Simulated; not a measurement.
# Al2Ti2Cu3, LDA: a self-consistent calculation at fixed positions

Program: an electronic-structure code (development build), plane waves with its own PAW datasets. The cell is a crystal's, with a point defect. It was generated, and needn't be a real material.

## Input

Lengths are in Å, energies in eV and positions fractional. Keys for the starting density, mixing and convergence are left out.

```yaml
crystal:
  lattice:
    - [-3.049443, 0.000589, 3.044428]
    - [3.034326, -0.010732, 3.029311]
    - [-0.011322, 6.086764, -0.010143]
  atoms:
    - { symbol: Al, position: [0.013854, 0.998174, 0.016645] }
    - { symbol: Al, position: [0.49702, 0.480372, 0.501195] }
    - { symbol: Ti, position: [0.006165, 0.990421, 0.474444] }
    - { symbol: Ti, position: [0.494779, 0.519632, 0.0063] }
    - { symbol: Cu, position: [0.979506, 0.515514, 0.261085] }
    - { symbol: Cu, position: [0.507214, 0.975432, 0.745242] }
    - { symbol: Cu, position: [0.015741, 0.528944, 0.737627] }
kpoints:
  mp_grid: { grid: [4, 4, 3], shift: [0.5, 0.5, 0.5] }
magnetization:
  spin_polarized: false
scf:
  occupations: { method: fermi_dirac }
  lower_state_search: "off"
hamiltonian:
  pseudopotentials: { kind: paw }
  xc: lda
basis:
  ecutwfc: 420
```

## Result

- Free energy: -25594.4223 eV per cell, -3656.3460 eV per atom (its zero depends on the PAW datasets)
- Energy extrapolated to zero smearing: -25594.3605 eV per cell
- Valence electrons: 87
- k-points at the start of the run: 24
- Spin: not polarised

Electrons near each atom are the smooth valence density's integral over a sphere (radii in Å: Al 1.40, Ti 1.40, Cu 1.40). The spheres may overlap, only waves up to 11 Å⁻¹ are summed, and the values aren't ionic charges.

| Atom | Electrons |
|---|---|
| Al 1 | 2.13 |
| Al 2 | 2.22 |
| Ti 3 | 10.87 |
| Ti 4 | 10.79 |
| Cu 5 | 18.85 |
| Cu 6 | 18.69 |
| Cu 7 | 18.68 |

Long-wave Fourier components of the smooth valence density, as its integral over the cell times exp(-iG·r), in electrons:

| h k l | d, Å | Re | Im |
|---|---|---|---|
| 0 0 1 | 6.087 | -3.02 | 15.4 |
| 1 0 0 | 4.309 | 16.3 | 0.44 |
| 0 1 0 | 4.288 | -16.3 | 8.69 |
| 1 0 1 | 3.517 | -13.4 | -16.6 |
| 1 0 -1 | 3.517 | -19.0 | 16.5 |
| 0 1 -1 | 3.514 | -8.94 | -14.2 |
| 0 1 1 | 3.497 | -16.0 | 14.6 |
| 0 0 2 | 3.043 | -28.3 | 0.51 |
| 1 -1 0 | 3.042 | -27.7 | -1.29 |
| 1 1 0 | 3.037 | -27.6 | 1.56 |
| 1 -1 1 | 2.725 | -2.36 | -13.3 |
| 1 1 -1 | 2.721 | 5.22 | 13.5 |
| 1 -1 -1 | 2.717 | 7.23 | 17.1 |
| 1 1 1 | 2.714 | -0.30 | -15.6 |

This state isn't known to be the ground state.
